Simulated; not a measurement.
# Sr2Se2O6, HSE06: a self-consistent calculation at fixed positions

Program: an electronic-structure code (development build), plane waves with its own PAW datasets. The cell is strained, with displaced atoms. It was generated, and needn't be a real material.

## Input

Lengths are in Å, energies in eV and positions fractional. Keys for the starting density, mixing and convergence are left out.

```yaml
crystal:
  lattice:
    - [6.444853, 0.053681, 0.004854]
    - [0.044732, 5.435604, 0.01928]
    - [-1.305056, 0.004072, 4.246918]
  atoms:
    - { symbol: Sr, position: [0.692825, 0.232446, 0.337212] }
    - { symbol: Sr, position: [0.285926, 0.739628, 0.629995] }
    - { symbol: Se, position: [0.160544, 0.291212, 0.08642] }
    - { symbol: Se, position: [0.854922, 0.767861, 0.942844] }
    - { symbol: O, position: [0.098683, 0.228407, 0.679372] }
    - { symbol: O, position: [0.868646, 0.749379, 0.332309] }
    - { symbol: O, position: [0.340138, 0.501244, 0.176933] }
    - { symbol: O, position: [0.669479, 0.998431, 0.808681] }
    - { symbol: O, position: [0.682818, 0.515677, 0.839235] }
    - { symbol: O, position: [0.347166, 0.996982, 0.143849] }
kpoints:
  mp_grid: { grid: [2, 2, 3], shift: [0, 0, 0] }
magnetization:
  spin_polarized: false
scf:
  occupations: { method: methfessel_paxton, width: 0.0169 }
hamiltonian:
  pseudopotentials: { kind: paw }
  xc: hse06
basis:
  ecutwfc: 420
```

## Result

The hybrid ran on the mesh above. Its free energy and density were then corrected to a 3×4×4 mesh, by adding the change that a PBE run showed between the two meshes.

- Free energy: -21440.0325 eV per cell, -2144.0033 eV per atom (its zero depends on the PAW datasets)
- Valence electrons: 88
- k-points at the start of the run: 8
- Spin: not polarised

Electrons near each atom are the smooth valence density's integral over a sphere (radii in Å: Sr 1.40, Se 1.40, O 0.95). The spheres may overlap, only waves up to 11 Å⁻¹ are summed, and the values aren't ionic charges.

| Atom | Electrons |
|---|---|
| Sr 1 | 8.03 |
| Sr 2 | 7.99 |
| Se 3 | 16.47 |
| Se 4 | 16.69 |
| O 5 | 5.71 |
| O 6 | 5.78 |
| O 7 | 5.91 |
| O 8 | 5.80 |
| O 9 | 5.74 |
| O 10 | 5.62 |

Long-wave Fourier components of the smooth valence density, as the integral over the cell of the density times exp(-iG·r), in electrons:

| h k l | d, Å | Re | Im |
|---|---|---|---|
| 1 0 0 | 6.161 | 8.70 | 0.57 |
| 0 1 0 | 5.435 | -0.79 | 1.20 |
| 0 0 1 | 4.248 | 20.3 | -2.17 |
| 1 1 0 | 4.112 | -16.3 | 5.19 |
| 1 0 -1 | 4.104 | 15.2 | -1.32 |
| 1 -1 0 | 4.040 | 14.0 | 3.24 |
| 0 1 1 | 3.358 | -11.3 | 3.09 |
| 0 1 -1 | 3.336 | 8.11 | -2.45 |
| 1 1 -1 | 3.283 | -25.4 | -0.07 |
| 1 -1 -1 | 3.267 | 19.6 | 0.05 |
| 1 0 1 | 3.099 | -3.83 | 1.43 |
| 2 0 0 | 3.081 | -23.0 | 0.94 |
| 2 0 -1 | 2.936 | -14.6 | 1.28 |
| 0 2 0 | 2.717 | -17.9 | 3.96 |

This state isn't known to be the ground state.
